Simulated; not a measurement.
# S4Fe2K2, a composed functional: a self-consistent calculation at fixed positions

Program: an electronic-structure code (development build), plane waves with its own PAW datasets. The cell is strained, with displaced atoms. It was generated, and needn't be a real material.

## Input

Lengths are in Å, energies in eV and positions fractional. Keys for the starting density, mixing and convergence are left out.

```yaml
crystal:
  lattice:
    - [3.55782, 5.669544, 0.005735]
    - [3.529434, -5.651802, -0.016737]
    - [2.085195, -0.004739, -5.026959]
  atoms:
    - { symbol: S, position: [0.359983, 0.150561, 0.859474] }
    - { symbol: S, position: [0.971165, 0.72622, 0.556554] }
    - { symbol: S, position: [0.689409, 0.901319, 0.102817] }
    - { symbol: S, position: [0.119618, 0.322504, 0.410197] }
    - { symbol: Fe, position: [0.015828, 0.028514, 0.708914] }
    - { symbol: Fe, position: [0.033135, 0.019989, 0.225852] }
    - { symbol: K, position: [0.359545, 0.653804, 0.71109] }
    - { symbol: K, position: [0.674382, 0.388725, 0.167373] }
kpoints:
  mp_grid: { grid: [3, 3, 4], shift: [0.0, 0.5, 0.5] }
magnetization:
  spin_polarized: false
scf:
  occupations: { method: gaussian, width: 0.0995 }
  lower_state_search: "off"
hamiltonian:
  pseudopotentials: { kind: paw }
  xc: { exchange: r2scan, correlation: pbe }
basis:
  ecutwfc: 500
```

## Result

- Free energy: -15683.1011 eV per cell, -1960.3876 eV per atom (its zero depends on the PAW datasets)
- Energy extrapolated to zero smearing: -15683.0744 eV per cell
- Valence electrons: 74
- k-points at the start of the run: 18
- Spin: not polarised

Electrons near each atom are the smooth valence density's integral over a sphere (radii in Å: S 1.32, Fe 1.40, K 1.40). The spheres may overlap, only waves up to 11 Å⁻¹ are summed, and the values aren't ionic charges.

| Atom | Electrons |
|---|---|
| S 1 | 5.25 |
| S 2 | 5.39 |
| S 3 | 5.25 |
| S 4 | 5.51 |
| Fe 5 | 15.98 |
| Fe 6 | 15.76 |
| K 7 | 7.83 |
| K 8 | 7.83 |

Long-wave Fourier components of the smooth valence density, as its integral over the cell times exp(-iG·r), in electrons:

| h k l | d, Å | Re | Im |
|---|---|---|---|
| 1 0 0 | 5.679 | 23.6 | -5.17 |
| 1 -1 0 | 5.661 | 28.9 | -0.36 |
| 0 1 0 | 5.649 | 22.5 | -3.68 |
| 0 0 1 | 5.024 | -1.23 | 0.37 |
| 1 0 1 | 4.595 | 0.23 | 4.05 |
| 0 1 1 | 4.593 | -4.08 | -3.12 |
| 1 -1 -1 | 3.765 | 3.44 | -2.61 |
| 1 -1 1 | 3.750 | -6.14 | -4.68 |
| 1 1 1 | 3.405 | -3.67 | 0.21 |
| 2 -1 0 | 3.278 | 31.0 | -5.03 |
| 1 1 0 | 3.271 | 23.9 | -6.18 |
| 1 0 -1 | 3.264 | -17.7 | 7.52 |
| 1 -2 0 | 3.260 | 31.7 | 5.85 |
| 0 1 -1 | 3.253 | 8.31 | -3.82 |

This state isn't known to be the ground state.
